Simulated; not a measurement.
# Sn2N4S4C4, a composed functional: a self-consistent calculation at fixed positions

Program: an electronic-structure code (development build), plane waves with its own PAW datasets. The cell is disordered. It was generated, and needn't be a real material.

## Input

Lengths are in Å, energies in eV and positions fractional. Keys for the starting density, mixing and convergence are left out.

```yaml
crystal:
  lattice:
    - [8.131166, -0.437589, 0.587676]
    - [1.191455, 5.168497, 0.780017]
    - [-0.177944, -3.63426, 6.152001]
  atoms:
    - { symbol: Sn, position: [0.247783, 0.577605, 0.18951] }
    - { symbol: Sn, position: [0.797476, 0.324178, 0.113038] }
    - { symbol: "N", position: [0.268672, 0.646739, 0.735242] }
    - { symbol: "N", position: [0.518739, 0.375396, 0.787978] }
    - { symbol: "N", position: [0.991094, 0.865176, 0.683114] }
    - { symbol: "N", position: [0.747328, 0.909538, 0.259808] }
    - { symbol: S, position: [0.04642, 0.374248, 0.784245] }
    - { symbol: S, position: [0.453519, 0.251317, 0.409449] }
    - { symbol: C, position: [0.147119, 0.044815, 0.076511] }
    - { symbol: C, position: [0.335332, 0.086359, 0.817135] }
    - { symbol: C, position: [0.981014, 0.053844, 0.422716] }
    - { symbol: C, position: [0.821236, 0.525939, 0.573191] }
    - { symbol: S, position: [0.544221, 0.768035, 0.486552] }
    - { symbol: S, position: [0.612307, 0.845022, 0.919367] }
kpoints:
  mp_grid: { grid: [3, 4, 3], shift: [0.0, 0.5, 0.5] }
magnetization:
  spin_polarized: false
scf:
  occupations: { method: fermi_dirac }
  lower_state_search: "off"
hamiltonian:
  pseudopotentials: { kind: paw }
  xc: { exchange: r2scan, correlation: pbe }
basis:
  ecutwfc: 500
```

## Result

- Free energy: -18197.1630 eV per cell, -1299.7974 eV per atom (its zero depends on the PAW datasets)
- Energy extrapolated to zero smearing: -18196.9815 eV per cell
- Valence electrons: 88
- k-points at the start of the run: 18
- Spin: not polarised

Electrons near each atom are the smooth valence density's integral over a sphere (radii in Å: Sn 1.40, N 1.02, S 1.32, C 1.06). The spheres may overlap, only waves up to 11 Å⁻¹ are summed, and the values aren't ionic charges.

| Atom | Electrons |
|---|---|
| Sn 1 | 11.76 |
| Sn 2 | 11.75 |
| N 3 | 4.10 |
| N 4 | 4.12 |
| N 5 | 4.12 |
| N 6 | 4.20 |
| S 7 | 4.84 |
| S 8 | 4.81 |
| C 9 | 2.95 |
| C 10 | 2.90 |
| C 11 | 2.89 |
| C 12 | 2.87 |
| S 13 | 4.84 |
| S 14 | 4.81 |

Long-wave Fourier components of the smooth valence density, as its integral over the cell times exp(-iG·r), in electrons:

| h k l | d, Å | Re | Im |
|---|---|---|---|
| 1 0 0 | 7.947 | -0.29 | -0.16 |
| 0 0 1 | 6.570 | 6.65 | -4.65 |
| 1 0 1 | 5.463 | 6.71 | -1.08 |
| 0 1 -1 | 4.929 | -1.13 | -9.07 |
| 0 1 0 | 4.857 | -8.05 | -1.26 |
| 1 0 -1 | 4.741 | -1.53 | 0.88 |
| 1 1 0 | 4.622 | 8.86 | 3.25 |
| 1 1 -1 | 4.425 | -0.58 | 3.14 |
| 1 -1 1 | 3.988 | -0.46 | 9.78 |
| 2 0 0 | 3.974 | -9.34 | 2.51 |
| 1 -1 0 | 3.790 | -5.34 | 7.88 |
| 2 0 1 | 3.639 | -12.2 | 16.0 |
| 2 1 0 | 3.473 | 19.0 | -8.02 |
| 0 1 -2 | 3.405 | 6.98 | -14.2 |

This state isn't known to be the ground state.
